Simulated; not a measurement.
# ThSe, a composed functional: a self-consistent calculation at fixed positions

Program: an electronic-structure code (development build), plane waves with its own PAW datasets. The cell is a known structure type with other elements put in, at an estimated volume. It was generated, and needn't be a real material.

## Input

Lengths are in Å, energies in eV and positions fractional. Keys for the starting density, mixing and convergence are left out.

```yaml
crystal:
  lattice:
    - [0.0, 3.07211, 3.07211]
    - [3.07211, 0.0, 3.07211]
    - [3.07211, 3.07211, 0.0]
  atoms:
    - { symbol: Th, position: [0.0, 0.0, 0.0] }
    - { symbol: Se, position: [0.5, 0.5, 0.5] }
kpoints:
  mp_grid: { grid: [5, 5, 5], shift: [0.0, 0.0, 0.0] }
magnetization:
  spin_polarized: false
scf:
  occupations: { method: fermi_dirac }
  lower_state_search: "off"
hamiltonian:
  pseudopotentials: { kind: paw }
  xc: { exchange: rpbe, correlation: lda }
basis:
  ecutwfc: 420
```

## Result

- Free energy: -18874.2551 eV per cell, -9437.1276 eV per atom (its zero depends on the PAW datasets)
- Energy extrapolated to zero smearing: -18874.2138 eV per cell
- Valence electrons: 28
- k-points at the start of the run: 10
- Spin: not polarised

Electrons near each atom are the smooth valence density's integral over a sphere (radii in Å: Th 1.40, Se 1.40). The spheres may overlap, only waves up to 11 Å⁻¹ are summed, and the values aren't ionic charges.

| Atom | Electrons |
|---|---|
| Th 1 | 8.52 |
| Se 2 | 15.23 |

Long-wave Fourier components of the smooth valence density, as its integral over the cell times exp(-iG·r), in electrons:

| h k l | d, Å | Re | Im |
|---|---|---|---|
| 0 0 1 | 3.547 | -6.91 | 0.00 |
| 0 1 0 | 3.547 | -6.91 | 0.00 |
| 1 0 0 | 3.547 | -6.91 | 0.00 |
| 1 1 1 | 3.547 | -6.91 | 0.00 |
| 0 1 1 | 3.072 | 15.1 | 0.00 |
| 1 0 1 | 3.072 | 15.1 | 0.00 |
| 1 1 0 | 3.072 | 15.1 | 0.00 |
| 0 1 -1 | 2.172 | 10.0 | 0.00 |
| 1 0 -1 | 2.172 | 10.0 | 0.00 |
| 1 1 2 | 2.172 | 10.0 | 0.00 |
| 1 2 1 | 2.172 | 10.0 | 0.00 |
| 1 -1 0 | 2.172 | 10.0 | 0.00 |
| 2 1 1 | 2.172 | 10.0 | 0.00 |
| 0 1 2 | 1.853 | -6.44 | 0.00 |

This state isn't known to be the ground state.
